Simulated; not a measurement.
# Se, r2SCAN: a self-consistent calculation at fixed positions

Program: an electronic-structure code (development build), plane waves with its own PAW datasets. The system is an isolated atom, molecule or cluster in a periodic box.

## Input

Lengths are in Å, energies in eV and positions fractional. Keys for the starting density, mixing and convergence are left out.

```yaml
crystal:
  lattice:
    - [11.084699, 0.0, 0.0]
    - [0.0, 8.334151, 0.0]
    - [0.0, 0.0, 9.072527]
  atoms:
    - { symbol: Se, position: [0.945092, 0.622739, 0.560778] }
kpoints:
  mp_grid: { grid: [1, 1, 1], shift: [0.0, 0.0, 0.0] }
magnetization:
  spin_polarized: false
scf:
  occupations: { method: fermi_dirac }
  lower_state_search: "off"
hamiltonian:
  pseudopotentials: { kind: paw }
  xc: r2scan
basis:
  ecutwfc: 500
```

## Result

- Free energy: -5474.6266 eV per cell, -5474.6266 eV per atom (its zero depends on the PAW datasets)
- Energy extrapolated to zero smearing: -5474.4357 eV per cell
- Valence electrons: 16
- k-points at the start of the run: 1
- Spin: not polarised

Electrons near each atom are the smooth valence density's integral over a sphere (radii in Å: Se 1.40). The spheres may overlap, only waves up to 11 Å⁻¹ are summed, and the values aren't ionic charges.

| Atom | Electrons |
|---|---|
| Se 1 | 14.46 |

Long-wave Fourier components of the smooth valence density, as its integral over the cell times exp(-iG·r), in electrons:

| h k l | d, Å | Re | Im |
|---|---|---|---|
| 1 0 0 | 11.085 | 14.5 | 5.22 |
| 0 0 1 | 9.072 | -14.1 | 5.66 |
| 0 1 0 | 8.334 | -10.8 | 10.5 |
| 1 0 1 | 7.021 | -14.7 | 0.54 |
| 1 0 -1 | 7.021 | -11.0 | -9.75 |
| 1 1 0 | 6.661 | -13.2 | 6.01 |
| 1 -1 0 | 6.661 | -6.38 | -13.1 |
| 0 1 1 | 6.138 | 5.80 | -13.1 |
| 0 1 -1 | 6.138 | 13.2 | -5.43 |
| 2 0 0 | 5.542 | 10.8 | 8.90 |
| 1 1 1 | 5.369 | 9.58 | -10.0 |
| 1 1 -1 | 5.369 | 13.8 | -0.61 |
| 1 -1 1 | 5.369 | 10.3 | 9.29 |
| 1 -1 -1 | 5.369 | 1.01 | 13.8 |

This state isn't known to be the ground state.
